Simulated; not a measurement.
# TeO3H3, a composed functional: a self-consistent calculation at fixed positions

Program: an electronic-structure code (development build), plane waves with its own PAW datasets. The system is an isolated atom, molecule or cluster in a periodic box.

## Input

Lengths are in Å, energies in eV and positions fractional. Keys for the starting density, mixing and convergence are left out.

```yaml
crystal:
  lattice:
    - [15.141004, 0.0, 0.0]
    - [0.0, 15.141004, 0.0]
    - [0.0, 0.0, 15.141004]
  atoms:
    - { symbol: Te, position: [0.5, 0.5, 0.5] }
    - { symbol: O, position: [0.625117356, 0.5, 0.5] }
    - { symbol: H, position: [0.652196141, 0.5, 0.558120319] }
    - { symbol: O, position: [0.437441322, 0.608354809, 0.5] }
    - { symbol: H, position: [0.42390193, 0.631805724, 0.558120319] }
    - { symbol: O, position: [0.437441322, 0.391645191, 0.5] }
    - { symbol: H, position: [0.42390193, 0.368194276, 0.558120319] }
kpoints:
  mp_grid: { grid: [1, 1, 1], shift: [0.0, 0.0, 0.0] }
magnetization:
  spin_polarized: true
scf:
  occupations: { method: gaussian, width: 0.0492 }
hamiltonian:
  pseudopotentials: { kind: paw }
  xc: { exchange: { pbe: 0.35, slater: 0.65 }, correlation: pbesol }
basis:
  ecutwfc: 420
```

## Result

- Free energy: -8560.4263 eV per cell, -1222.9180 eV per atom (its zero depends on the PAW datasets)
- Energy extrapolated to zero smearing: -8560.4263 eV per cell
- Valence electrons: 37
- k-points at the start of the run: 1
- Spin: collinear
- Total spin moment of the cell: about -1.0 μB

Electrons near each atom are the smooth valence density's integral over a sphere (radii in Å: Te 1.40, O 0.95, H 0.66). The spheres may overlap, only waves up to 11 Å⁻¹ are summed, and the values aren't ionic charges. The spin moments are the program's own, from other spheres that don't overlap.

| Atom | Electrons | Spin moment, μB |
|---|---|---|
| Te 1 | 14.78 | -0.09 |
| O 2 | 5.85 | -0.04 |
| H 3 | 1.03 | 0.00 |
| O 4 | 5.85 | -0.04 |
| H 5 | 1.03 | 0.00 |
| O 6 | 5.85 | -0.04 |
| H 7 | 1.03 | 0.00 |

Long-wave Fourier components of the smooth valence density, as its integral over the cell times exp(-iG·r), in electrons:

| h k l | d, Å | Re | Im |
|---|---|---|---|
| 0 0 1 | 15.141 | -36.1 | 0.71 |
| 0 1 0 | 15.141 | -33.0 | 0.00 |
| 1 0 0 | 15.141 | -33.0 | -0.44 |
| 0 1 1 | 10.706 | 32.2 | -0.56 |
| 0 1 -1 | 10.706 | 32.2 | 0.56 |
| 1 0 1 | 10.706 | 32.3 | -0.12 |
| 1 0 -1 | 10.706 | 32.2 | 0.99 |
| 1 1 0 | 10.706 | 29.4 | -0.83 |
| 1 -1 0 | 10.706 | 29.4 | -0.83 |
| 1 1 1 | 8.742 | -28.7 | 1.24 |
| 1 1 -1 | 8.742 | -28.8 | 0.39 |
| 1 -1 1 | 8.742 | -28.7 | 1.24 |
| 1 -1 -1 | 8.742 | -28.8 | 0.39 |
| 0 0 2 | 7.571 | 33.8 | -1.28 |

This state isn't known to be the ground state.
